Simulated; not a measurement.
# H4Cl4F6Cr2, r2SCAN: a self-consistent calculation at fixed positions

Program: an electronic-structure code (development build), plane waves with its own PAW datasets. The cell is a known structure type with other elements put in, then strained and with its atoms displaced. It was generated, and needn't be a real material.

## Input

Lengths are in Å, energies in eV and positions fractional. Keys for the starting density, mixing and convergence are left out.

```yaml
crystal:
  lattice:
    - [9.414773, -0.02808, -0.031992]
    - [-0.011834, 3.956101, -0.027636]
    - [-0.023961, -0.049113, 7.202517]
  atoms:
    - { symbol: H, position: [0.104609, 0.226342, 0.043135] }
    - { symbol: H, position: [0.383071, 0.797895, 0.543142] }
    - { symbol: H, position: [0.883418, 0.207553, 0.035661] }
    - { symbol: H, position: [0.609666, 0.770765, 0.54355] }
    - { symbol: Cl, position: [0.257772, 0.241713, 0.192775] }
    - { symbol: Cl, position: [0.2384, 0.783676, 0.708655] }
    - { symbol: Cl, position: [0.757798, 0.246984, 0.201676] }
    - { symbol: Cl, position: [0.74625, 0.779775, 0.684137] }
    - { symbol: F, position: [0.993118, 0.741672, 0.211436] }
    - { symbol: F, position: [0.500333, 0.253014, 0.701985] }
    - { symbol: F, position: [0.012277, 0.297479, 0.500484] }
    - { symbol: F, position: [0.494117, 0.713875, 0.987715] }
    - { symbol: F, position: [0.990744, 0.278786, 0.921363] }
    - { symbol: F, position: [0.509125, 0.726464, 0.412482] }
    - { symbol: Cr, position: [0.994322, 0.325049, 0.26174] }
    - { symbol: Cr, position: [0.499081, 0.669967, 0.757377] }
kpoints:
  mp_grid: { grid: [2, 5, 3], shift: [0.0, 0.5, 0.0] }
magnetization:
  spin_polarized: false
scf:
  occupations: { method: methfessel_paxton, width: 0.0905 }
  lower_state_search: "off"
hamiltonian:
  pseudopotentials: { kind: paw }
  xc: r2scan
basis:
  ecutwfc: 500
```

## Result

- Free energy: -16019.7087 eV per cell, -1001.2318 eV per atom (its zero depends on the PAW datasets)
- Energy extrapolated to zero smearing: -16019.7038 eV per cell
- Valence electrons: 102
- k-points at the start of the run: 16
- Spin: not polarised

Electrons near each atom are the smooth valence density's integral over a sphere (radii in Å: H 0.66, Cl 1.28, F 0.96, Cr 1.40). The spheres may overlap, only waves up to 11 Å⁻¹ are summed, and the values aren't ionic charges.

| Atom | Electrons |
|---|---|
| H 1 | 0.52 |
| H 2 | 0.47 |
| H 3 | 0.56 |
| H 4 | 0.60 |
| Cl 5 | 6.11 |
| Cl 6 | 6.10 |
| Cl 7 | 6.21 |
| Cl 8 | 6.20 |
| F 9 | 6.79 |
| F 10 | 6.79 |
| F 11 | 6.71 |
| F 12 | 6.75 |
| F 13 | 6.65 |
| F 14 | 6.64 |
| Cr 15 | 14.51 |
| Cr 16 | 14.70 |

Long-wave Fourier components of the smooth valence density, as its integral over the cell times exp(-iG·r), in electrons:

| h k l | d, Å | Re | Im |
|---|---|---|---|
| 1 0 0 | 9.415 | 0.31 | 0.64 |
| 0 0 1 | 7.202 | -0.66 | 0.11 |
| 1 0 -1 | 5.739 | 1.34 | 30.1 |
| 1 0 1 | 5.702 | 3.65 | -31.6 |
| 2 0 0 | 4.707 | 39.9 | 1.00 |
| 0 1 0 | 3.956 | -12.9 | -0.15 |
| 2 0 -1 | 3.953 | -2.54 | 3.07 |
| 2 0 1 | 3.928 | 1.73 | 3.38 |
| 1 -1 0 | 3.655 | -0.40 | 30.7 |
| 1 1 0 | 3.639 | -0.61 | -31.4 |
| 0 0 2 | 3.601 | -24.0 | -4.63 |
| 0 1 -1 | 3.488 | 17.0 | -3.02 |
| 0 1 1 | 3.447 | -17.2 | -0.95 |
| 1 0 -2 | 3.371 | 0.07 | -0.15 |

This state isn't known to be the ground state.
